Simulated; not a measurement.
# RbO8AuSe2, a composed functional: a self-consistent calculation at fixed positions

Program: an electronic-structure code (development build), plane waves with its own PAW datasets. The cell is a known structure type with other elements put in, at an estimated volume, with no exact symmetry. It was generated, and needn't be a real material.

## Input

Lengths are in Å, energies in eV and positions fractional. Keys for the starting density, mixing and convergence are left out.

```yaml
crystal:
  lattice:
    - [-0.00111161, 5.29600472, -0.00903281]
    - [5.43313805, -2.64914971, 0.01369974]
    - [3.30556219, 0.01073848, -6.70053517]
  atoms:
    - { symbol: Rb, position: [0.495086, 0.996159, 0.501151] }
    - { symbol: O, position: [0.680575, 0.349853, 0.075124] }
    - { symbol: O, position: [0.321014, 0.650618, 0.923368] }
    - { symbol: Au, position: [0.001994, 0.998074, 0.000364] }
    - { symbol: O, position: [0.365457, 0.22617, 0.789349] }
    - { symbol: O, position: [0.133674, 0.765697, 0.213886] }
    - { symbol: O, position: [0.630219, 0.76296, 0.210191] }
    - { symbol: O, position: [0.870895, 0.245841, 0.790919] }
    - { symbol: Se, position: [0.700627, 0.398428, 0.835768] }
    - { symbol: Se, position: [0.30099, 0.607081, 0.156146] }
    - { symbol: O, position: [0.851037, 0.705296, 0.673472] }
    - { symbol: O, position: [0.145339, 0.292327, 0.328359] }
kpoints:
  mp_grid: { grid: [4, 4, 3], shift: [0.0, 0.5, 0.0] }
magnetization:
  spin_polarized: false
scf:
  occupations: { method: gaussian, width: 0.1178 }
  lower_state_search: "off"
hamiltonian:
  pseudopotentials: { kind: paw }
  xc: { exchange: pbe, correlation: none }
basis:
  ecutwfc: 420
```

## Result

- Free energy: -31549.1515 eV per cell, -2629.0960 eV per atom (its zero depends on the PAW datasets)
- Energy extrapolated to zero smearing: -31549.1515 eV per cell
- Valence electrons: 108
- k-points at the start of the run: 24
- Spin: not polarised

Electrons near each atom are the smooth valence density's integral over a sphere (radii in Å: Rb 1.40, O 0.95, Au 1.40, Se 1.40). The spheres may overlap, only waves up to 11 Å⁻¹ are summed, and the values aren't ionic charges.

| Atom | Electrons |
|---|---|
| Rb 1 | 7.43 |
| O 2 | 5.68 |
| O 3 | 5.73 |
| Au 4 | 17.95 |
| O 5 | 5.71 |
| O 6 | 5.72 |
| O 7 | 5.72 |
| O 8 | 5.78 |
| Se 9 | 18.02 |
| Se 10 | 17.76 |
| O 11 | 5.82 |
| O 12 | 5.74 |

Long-wave Fourier components of the smooth valence density, as its integral over the cell times exp(-iG·r), in electrons:

| h k l | d, Å | Re | Im |
|---|---|---|---|
| 0 0 1 | 6.706 | 35.0 | 0.43 |
| 0 1 1 | 5.176 | 15.1 | -0.15 |
| 0 1 0 | 4.876 | -6.46 | 0.66 |
| 1 -1 0 | 4.658 | 1.20 | -0.78 |
| 1 0 0 | 4.650 | 2.77 | -0.43 |
| 1 0 1 | 4.272 | -13.8 | -0.34 |
| 1 -1 -1 | 4.262 | -15.0 | 0.30 |
| 0 1 2 | 3.602 | 45.7 | 0.60 |
| 1 -1 1 | 3.500 | 28.2 | -0.09 |
| 1 0 -1 | 3.489 | 28.7 | -0.34 |
| 0 0 2 | 3.353 | -8.70 | -0.28 |
| 0 1 -1 | 3.310 | -22.8 | 0.94 |
| 1 0 2 | 3.045 | -0.60 | -0.44 |
| 1 -1 -2 | 3.037 | -0.73 | 0.88 |

This state isn't known to be the ground state.
